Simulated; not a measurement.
# TaAl3, PBE: a self-consistent calculation at fixed positions

Program: an electronic-structure code (development build), plane waves with its own PAW datasets. The cell is disordered. It was generated, and needn't be a real material.

## Input

Lengths are in Å, energies in eV and positions fractional. Keys for the starting density, mixing and convergence are left out.

```yaml
crystal:
  lattice:
    - [4.072974, -0.519369, -0.702656]
    - [0.131074, 4.656598, 0.671618]
    - [0.105338, -1.089914, 3.31006]
  atoms:
    - { symbol: Ta, position: [0.170615, 0.119398, 0.496257] }
    - { symbol: Al, position: [0.845353, 0.629662, 0.662267] }
    - { symbol: Al, position: [0.379449, 0.679535, 0.016965] }
    - { symbol: Al, position: [0.66293, 0.270012, 0.079664] }
kpoints:
  mp_grid: { grid: [5, 4, 5], shift: [0.5, 0.5, 0.5] }
magnetization:
  spin_polarized: false
scf:
  occupations: { method: fermi_dirac }
  lower_state_search: "off"
hamiltonian:
  pseudopotentials: { kind: paw }
  xc: pbe
basis:
  ecutwfc: 420
```

## Result

- Free energy: -11542.9174 eV per cell, -2885.7294 eV per atom (its zero depends on the PAW datasets)
- Energy extrapolated to zero smearing: -11542.8818 eV per cell
- Valence electrons: 22
- k-points at the start of the run: 50
- Spin: not polarised

Electrons near each atom are the smooth valence density's integral over a sphere (radii in Å: Ta 1.40, Al 1.40). The spheres may overlap, only waves up to 11 Å⁻¹ are summed, and the values aren't ionic charges.

| Atom | Electrons |
|---|---|
| Ta 1 | 11.16 |
| Al 2 | 2.50 |
| Al 3 | 2.42 |
| Al 4 | 2.58 |

Long-wave Fourier components of the smooth valence density, as its integral over the cell times exp(-iG·r), in electrons:

| h k l | d, Å | Re | Im |
|---|---|---|---|
| 0 1 0 | 4.591 | 5.01 | -5.52 |
| 1 0 0 | 4.108 | 3.36 | -6.47 |
| 0 0 1 | 3.411 | -6.39 | 0.05 |
| 1 -1 0 | 3.297 | 6.22 | -2.84 |
| 0 1 -1 | 3.020 | -4.25 | 4.67 |
| 1 1 0 | 2.870 | -1.16 | -6.04 |
| 1 0 -1 | 2.787 | -3.19 | 4.87 |
| 0 1 1 | 2.522 | -4.06 | 3.23 |
| 1 0 1 | 2.487 | -2.76 | 4.42 |
| 1 1 -1 | 2.446 | 1.59 | 4.84 |
| 1 -1 1 | 2.421 | -4.58 | 1.54 |
| 1 -1 -1 | 2.323 | -4.17 | 1.44 |
| 0 2 0 | 2.295 | 0.29 | -4.32 |
| 1 -2 0 | 2.134 | 3.38 | 1.62 |

This state isn't known to be the ground state.
